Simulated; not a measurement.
# Au3Cd3Ce3, PBE: a self-consistent calculation at fixed positions

Program: an electronic-structure code (development build), plane waves with its own PAW datasets. The cell is disordered. It was generated, and needn't be a real material.

## Input

Lengths are in Å, energies in eV and positions fractional. Keys for the starting density, mixing and convergence are left out.

```yaml
crystal:
  lattice:
    - [5.753462, 0.824367, -0.668431]
    - [0.715435, 7.343481, -0.180712]
    - [0.399086, 0.021927, 5.835562]
  atoms:
    - { symbol: Au, position: [0.341077, 0.297099, 0.864985] }
    - { symbol: Cd, position: [0.009032, 0.961382, 0.230251] }
    - { symbol: Cd, position: [0.430053, 0.265954, 0.406669] }
    - { symbol: Cd, position: [0.176977, 0.576921, 0.169967] }
    - { symbol: Au, position: [0.416949, 0.905483, 0.490494] }
    - { symbol: Au, position: [0.887043, 0.343413, 0.251801] }
    - { symbol: Ce, position: [0.869046, 0.188608, 0.754517] }
    - { symbol: Ce, position: [0.557133, 0.870088, 0.995593] }
    - { symbol: Ce, position: [0.050533, 0.704655, 0.666379] }
kpoints:
  mp_grid: { grid: [3, 3, 3], shift: [0.0, 0.5, 0.0] }
magnetization:
  spin_polarized: false
scf:
  occupations: { method: fermi_dirac, width: 0.0357 }
  lower_state_search: "off"
hamiltonian:
  pseudopotentials: { kind: paw }
  xc: pbe
basis:
  ecutwfc: 420
```

## Result

- Free energy: -83938.7552 eV per cell, -9326.5284 eV per atom (its zero depends on the PAW datasets)
- Energy extrapolated to zero smearing: -83938.6919 eV per cell
- Valence electrons: 153
- k-points at the start of the run: 14
- Spin: not polarised

Electrons near each atom are the smooth valence density's integral over a sphere (radii in Å: Au 1.40, Cd 1.40, Ce 1.40). The spheres may overlap, only waves up to 11 Å⁻¹ are summed, and the values aren't ionic charges.

| Atom | Electrons |
|---|---|
| Au 1 | 17.86 |
| Cd 2 | 18.91 |
| Cd 3 | 18.78 |
| Cd 4 | 18.90 |
| Au 5 | 17.87 |
| Au 6 | 17.80 |
| Ce 7 | 9.29 |
| Ce 8 | 9.30 |
| Ce 9 | 9.32 |

Long-wave Fourier components of the smooth valence density, as its integral over the cell times exp(-iG·r), in electrons:

| h k l | d, Å | Re | Im |
|---|---|---|---|
| 0 1 0 | 7.168 | 7.19 | -19.2 |
| 0 0 1 | 5.843 | -5.12 | -31.2 |
| 1 0 0 | 5.676 | 4.90 | -28.8 |
| 1 1 0 | 5.077 | -3.09 | 20.3 |
| 0 1 -1 | 4.536 | -13.7 | -1.91 |
| 0 1 1 | 4.522 | -11.9 | 4.94 |
| 1 0 -1 | 4.165 | 17.3 | 21.5 |
| 1 -1 0 | 4.010 | -13.0 | -1.14 |
| 1 0 1 | 3.984 | 13.0 | -18.7 |
| 1 1 -1 | 3.914 | 2.35 | 24.3 |
| 1 1 1 | 3.755 | -0.51 | -5.25 |
| 0 2 0 | 3.584 | -13.7 | 28.6 |
| 1 2 0 | 3.420 | 15.5 | -17.2 |
| 1 -1 -1 | 3.353 | 9.01 | 7.96 |

This state isn't known to be the ground state.
